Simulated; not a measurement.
# CaInB2F6, a composed functional: a self-consistent calculation at fixed positions

Program: an electronic-structure code (development build), plane waves with its own PAW datasets. The cell is a known structure type with other elements put in, at an estimated volume, with no exact symmetry. It was generated, and needn't be a real material.

## Input

Lengths are in Å, energies in eV and positions fractional. Keys for the starting density, mixing and convergence are left out.

```yaml
crystal:
  lattice:
    - [2.59704357, 4.54998191, -0.02101659]
    - [-2.52154367, 4.5063912, 0.06973986]
    - [-2.64684513, 1.51863345, 5.77173918]
  atoms:
    - { symbol: Ca, position: [0.968062, 0.026678, 0.947473] }
    - { symbol: In, position: [0.543317, 0.97615, 0.506692] }
    - { symbol: B, position: [0.24251, 0.516609, 0.714302] }
    - { symbol: B, position: [0.75146, 0.507757, 0.269835] }
    - { symbol: F, position: [0.50912, 0.255705, 0.701947] }
    - { symbol: F, position: [0.291836, 0.80153, 0.7119] }
    - { symbol: F, position: [0.94905, 0.50913, 0.74515] }
    - { symbol: F, position: [0.519431, 0.811202, 0.257631] }
    - { symbol: F, position: [0.693635, 0.253205, 0.273901] }
    - { symbol: F, position: [0.070392, 0.45986, 0.299668] }
kpoints:
  mp_grid: { grid: [4, 5, 3], shift: [0.0, 0.5, 0.0] }
magnetization:
  spin_polarized: false
scf:
  occupations: { method: gaussian, width: 0.0155 }
  lower_state_search: "off"
hamiltonian:
  pseudopotentials: { kind: paw }
  xc: { exchange: r2scan, correlation: pbesol }
basis:
  ecutwfc: 500
```

## Result

- Free energy: -12622.4829 eV per cell, -1262.2483 eV per atom (its zero depends on the PAW datasets)
- Energy extrapolated to zero smearing: -12622.4818 eV per cell
- Valence electrons: 71
- k-points at the start of the run: 31
- Spin: not polarised

Electrons near each atom are the smooth valence density's integral over a sphere (radii in Å: Ca 1.40, In 1.40, B 1.15, F 0.96). The spheres may overlap, only waves up to 11 Å⁻¹ are summed, and the values aren't ionic charges.

| Atom | Electrons |
|---|---|
| Ca 1 | 8.38 |
| In 2 | 11.70 |
| B 3 | 3.92 |
| B 4 | 4.33 |
| F 5 | 6.91 |
| F 6 | 6.80 |
| F 7 | 6.84 |
| F 8 | 6.90 |
| F 9 | 6.83 |
| F 10 | 6.79 |

Long-wave Fourier components of the smooth valence density, as its integral over the cell times exp(-iG·r), in electrons:

| h k l | d, Å | Re | Im |
|---|---|---|---|
| 0 0 1 | 5.715 | -10.9 | 3.00 |
| 1 1 0 | 4.365 | -6.08 | 0.46 |
| 0 1 1 | 4.319 | -2.79 | 0.59 |
| 1 0 0 | 4.314 | -6.73 | 4.16 |
| 1 1 1 | 4.022 | 8.76 | 2.08 |
| 1 0 -1 | 4.018 | 5.77 | -2.97 |
| 0 1 0 | 3.873 | 4.12 | -1.23 |
| 0 1 2 | 3.135 | 22.9 | 0.97 |
| 1 1 -1 | 3.095 | 18.1 | -6.25 |
| 1 0 1 | 3.061 | 21.8 | 2.96 |
| 0 0 2 | 2.858 | -19.0 | 1.92 |
| 1 0 -2 | 2.759 | 4.03 | -6.92 |
| 1 1 2 | 2.748 | 1.18 | 2.96 |
| 0 1 -1 | 2.664 | 0.79 | -1.85 |

This state isn't known to be the ground state.
